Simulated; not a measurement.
# SeMn, PBE: a self-consistent calculation at fixed positions

Program: an electronic-structure code (development build), plane waves with its own PAW datasets. The cell is a known structure type with other elements put in, then strained and with its atoms displaced. It was generated, and needn't be a real material.

## Input

Lengths are in Å, energies in eV and positions fractional. Keys for the starting density, mixing and convergence are left out.

```yaml
crystal:
  lattice:
    - [0.007428, 2.540766, 2.55012]
    - [2.649717, -0.012161, 2.569708]
    - [2.615102, 2.525739, 0.022455]
  atoms:
    - { symbol: Se, position: [0.383851, 0.549996, 0.52521] }
    - { symbol: Mn, position: [0.023704, 0.972192, 0.076085] }
kpoints:
  mp_grid: { grid: [6, 6, 6], shift: [0.0, 0.5, 0.0] }
magnetization:
  spin_polarized: false
scf:
  occupations: { method: fermi_dirac }
  lower_state_search: "off"
hamiltonian:
  pseudopotentials: { kind: paw }
  xc: pbe
basis:
  ecutwfc: 420
```

## Result

- Free energy: -9366.6392 eV per cell, -4683.3196 eV per atom (its zero depends on the PAW datasets)
- Energy extrapolated to zero smearing: -9366.5640 eV per cell
- Valence electrons: 31
- k-points at the start of the run: 108
- Spin: not polarised

Electrons near each atom are the smooth valence density's integral over a sphere (radii in Å: Se 1.40, Mn 1.40). The spheres may overlap, only waves up to 11 Å⁻¹ are summed, and the values aren't ionic charges.

| Atom | Electrons |
|---|---|
| Se 1 | 15.41 |
| Mn 2 | 14.76 |

Long-wave Fourier components of the smooth valence density, as its integral over the cell times exp(-iG·r), in electrons:

| h k l | d, Å | Re | Im |
|---|---|---|---|
| 0 1 0 | 2.994 | -0.07 | 5.24 |
| 1 1 1 | 2.976 | -1.15 | -7.39 |
| 1 0 0 | 2.965 | 2.22 | -8.86 |
| 0 0 1 | 2.942 | -1.45 | -3.10 |
| 0 1 1 | 2.628 | 17.9 | -7.34 |
| 1 1 0 | 2.548 | 18.1 | 4.11 |
| 1 0 1 | 2.539 | 15.5 | -0.33 |
| 1 2 1 | 1.845 | 13.8 | -2.31 |
| 1 -1 0 | 1.836 | 10.1 | 3.94 |
| 1 1 2 | 1.817 | 11.0 | -4.74 |
| 1 0 -1 | 1.815 | 10.9 | 7.67 |
| 2 1 1 | 1.800 | 9.34 | 1.98 |
| 0 1 -1 | 1.798 | 12.1 | 2.98 |
| 0 2 1 | 1.587 | 1.43 | 3.56 |

This state isn't known to be the ground state.
